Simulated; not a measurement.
# Ca2Ti2N2, a composed functional: a self-consistent calculation at fixed positions

Program: an electronic-structure code (development build), plane waves with its own PAW datasets. The cell is a known structure type with other elements put in, at an estimated volume. It was generated, and needn't be a real material.

## Input

Lengths are in Å, energies in eV and positions fractional. Keys for the starting density, mixing and convergence are left out.

```yaml
crystal:
  lattice:
    - [3.65793554, 0.0, 0.0]
    - [0.0, 3.65793554, 0.0]
    - [0.0, 0.0, 7.16039671]
  atoms:
    - { symbol: Ca, position: [0.0, 0.0, 0.25] }
    - { symbol: Ca, position: [0.0, 0.0, 0.75] }
    - { symbol: Ti, position: [0.5, 0.5, 0.0], spin: 1.0 }
    - { symbol: Ti, position: [0.5, 0.5, 0.5], spin: 1.0 }
    - { symbol: "N", position: [0.0, 0.5, 0.0] }
    - { symbol: "N", position: [0.5, 0.0, 0.5] }
kpoints:
  mp_grid: { grid: [5, 5, 3], shift: [0, 0, 0] }
magnetization:
  spin_polarized: true
scf:
  occupations: { method: fermi_dirac }
hamiltonian:
  pseudopotentials: { kind: paw }
  xc:
    exchange: hjs_pbesol
    correlation: pbesol
    exx: { coeff: 0.171, omega: 0.294 }
basis:
  ecutwfc: 420
```

## Result

- Free energy: -9317.2898 eV per cell, -1552.8816 eV per atom (its zero depends on the PAW datasets)
- Energy extrapolated to zero smearing: -9317.2275 eV per cell
- Valence electrons: 54
- k-points at the start of the run: 12
- Spin: collinear
- Total spin moment of the cell: about 2.1 μB

Electrons near each atom are the smooth valence density's integral over a sphere (radii in Å: Ca 1.40, Ti 1.40, N 1.02). The spheres may overlap, only waves up to 11 Å⁻¹ are summed, and the values aren't ionic charges. The spin moments are the program's own, from other spheres that don't overlap.

| Atom | Electrons | Spin moment, μB |
|---|---|---|
| Ca 1 | 8.62 | 0.07 |
| Ca 2 | 8.62 | 0.07 |
| Ti 3 | 11.71 | 0.35 |
| Ti 4 | 11.71 | 0.35 |
| N 5 | 5.08 | -0.03 |
| N 6 | 5.08 | -0.03 |

Long-wave Fourier components of the smooth valence density, as its integral over the cell times exp(-iG·r), in electrons:

| h k l | d, Å | Re | Im |
|---|---|---|---|
| 0 1 0 | 3.658 | -3.58 | 0.00 |
| 1 0 0 | 3.658 | -3.58 | 0.00 |
| 0 0 2 | 3.580 | 11.4 | 0.00 |
| 0 1 1 | 3.257 | -7.41 | 0.00 |
| 0 1 -1 | 3.257 | -7.41 | 0.00 |
| 1 0 1 | 3.257 | 7.41 | 0.00 |
| 1 0 -1 | 3.257 | 7.41 | 0.00 |
| 1 1 0 | 2.587 | 16.5 | 0.00 |
| 1 -1 0 | 2.587 | 16.5 | 0.00 |
| 0 1 2 | 2.559 | -22.3 | 0.00 |
| 0 1 -2 | 2.559 | -22.3 | 0.00 |
| 1 0 2 | 2.559 | -22.3 | 0.00 |
| 1 0 -2 | 2.559 | -22.3 | 0.00 |
| 1 1 2 | 2.097 | -2.09 | 0.00 |

This state isn't known to be the ground state.
